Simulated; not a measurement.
# Ho2Au2Ge2, r2SCAN: a self-consistent calculation at fixed positions

Program: an electronic-structure code (development build), plane waves with its own PAW datasets. The cell is strained, with displaced atoms. It was generated, and needn't be a real material.

## Input

Lengths are in Å, energies in eV and positions fractional. Keys for the starting density, mixing and convergence are left out.

```yaml
crystal:
  lattice:
    - [4.515511, 0.120346, -0.001817]
    - [-2.153533, 3.748866, -0.068476]
    - [-0.002985, -0.131665, 7.315878]
  atoms:
    - { symbol: Ho, position: [0.01437, 0.027853, 0.942526] }
    - { symbol: Ho, position: [0.023924, 0.984905, 0.423142] }
    - { symbol: Au, position: [0.334973, 0.703658, 0.246608] }
    - { symbol: Au, position: [0.672559, 0.31966, 0.737126] }
    - { symbol: Ge, position: [0.356941, 0.72969, 0.668323] }
    - { symbol: Ge, position: [0.634991, 0.34895, 0.198903] }
kpoints:
  mp_grid: { grid: [5, 5, 3], shift: [0.0, 0.5, 0.0] }
magnetization:
  spin_polarized: false
scf:
  occupations: { method: fermi_dirac, width: 0.0215 }
  lower_state_search: standard
hamiltonian:
  pseudopotentials: { kind: paw }
  xc: r2scan
basis:
  ecutwfc: 500
```

## Result

- Free energy: -57592.0665 eV per cell, -9598.6778 eV per atom (its zero depends on the PAW datasets)
- Energy extrapolated to zero smearing: -57592.0120 eV per cell
- Valence electrons: 108
- k-points at the start of the run: 38
- Spin: not polarised

Electrons near each atom are the smooth valence density's integral over a sphere (radii in Å: Ho 1.40, Au 1.40, Ge 1.40). The spheres may overlap, only waves up to 11 Å⁻¹ are summed, and the values aren't ionic charges.

| Atom | Electrons |
|---|---|
| Ho 1 | 18.89 |
| Ho 2 | 19.03 |
| Au 3 | 18.14 |
| Au 4 | 18.06 |
| Ge 5 | 13.17 |
| Ge 6 | 13.16 |

Long-wave Fourier components of the smooth valence density, as its integral over the cell times exp(-iG·r), in electrons:

| h k l | d, Å | Re | Im |
|---|---|---|---|
| 0 0 1 | 7.312 | -2.38 | -3.18 |
| 1 0 0 | 3.975 | 3.24 | -3.85 |
| 0 1 0 | 3.803 | 13.1 | 1.45 |
| 1 -1 0 | 3.791 | 2.57 | -6.23 |
| 0 0 2 | 3.656 | -21.1 | 4.32 |
| 1 0 -1 | 3.519 | 11.2 | 6.27 |
| 1 0 1 | 3.466 | -6.70 | 5.92 |
| 0 1 -1 | 3.425 | -9.14 | -11.4 |
| 1 -1 1 | 3.391 | 5.93 | -6.04 |
| 1 -1 -1 | 3.340 | 2.75 | 2.97 |
| 0 1 1 | 3.325 | 8.19 | -8.90 |
| 1 0 -2 | 2.716 | 33.1 | -31.9 |
| 0 1 -2 | 2.685 | 25.8 | -23.7 |
| 1 0 2 | 2.667 | 35.4 | 23.9 |

This state isn't known to be the ground state.
